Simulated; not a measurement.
# KCl, a composed functional: a self-consistent calculation at fixed positions

Program: an electronic-structure code (development build), plane waves with its own PAW datasets. The cell is a known structure type with other elements put in, at an estimated volume, with no exact symmetry. It was generated, and needn't be a real material.

## Input

Lengths are in Å, energies in eV and positions fractional. Keys for the starting density, mixing and convergence are left out.

```yaml
crystal:
  lattice:
    - [-0.00566393, 3.17510806, 3.21428952]
    - [3.16859626, 0.02809425, 3.18053134]
    - [3.16120715, 3.13396178, 0.03548234]
  atoms:
    - { symbol: K, position: [0.933854, 0.042274, 0.008761] }
    - { symbol: Cl, position: [0.504689, 0.466177, 0.485919] }
kpoints:
  mp_grid: { grid: [5, 5, 5], shift: [0.0, 0.0, 0.5] }
magnetization:
  spin_polarized: false
scf:
  occupations: { method: fermi_dirac }
  lower_state_search: "off"
hamiltonian:
  pseudopotentials: { kind: paw }
  xc:
    exchange: { pbe: { weight: 1.0, kappa: 0.914, mu: 0.2166 } }
    correlation: pbesol
basis:
  ecutwfc: 420
```

## Result

- Free energy: -2627.8379 eV per cell, -1313.9189 eV per atom (its zero depends on the PAW datasets)
- Energy extrapolated to zero smearing: -2627.8379 eV per cell
- Valence electrons: 16
- k-points at the start of the run: 63
- Spin: not polarised

Electrons near each atom are the smooth valence density's integral over a sphere (radii in Å: K 1.40, Cl 1.28). The spheres may overlap, only waves up to 11 Å⁻¹ are summed, and the values aren't ionic charges.

| Atom | Electrons |
|---|---|
| K 1 | 7.84 |
| Cl 2 | 6.24 |

Long-wave Fourier components of the smooth valence density, as its integral over the cell times exp(-iG·r), in electrons:

| h k l | d, Å | Re | Im |
|---|---|---|---|
| 1 0 0 | 3.683 | 0.86 | 2.54 |
| 1 1 1 | 3.674 | 1.50 | -0.66 |
| 0 1 0 | 3.631 | 1.27 | -2.50 |
| 0 0 1 | 3.619 | 1.38 | -0.72 |
| 1 1 0 | 3.179 | 9.08 | 1.50 |
| 0 1 1 | 3.168 | 8.72 | -0.51 |
| 1 0 1 | 3.140 | 8.74 | 2.08 |
| 2 1 1 | 2.259 | 5.10 | 2.25 |
| 1 2 1 | 2.245 | 5.27 | 0.31 |
| 1 0 -1 | 2.243 | 5.14 | 1.39 |
| 1 -1 0 | 2.235 | 4.65 | 1.77 |
| 1 1 2 | 2.225 | 5.33 | 0.82 |
| 0 1 -1 | 2.210 | 5.29 | -0.50 |
| 2 1 0 | 1.926 | 1.16 | 1.29 |

This state isn't known to be the ground state.
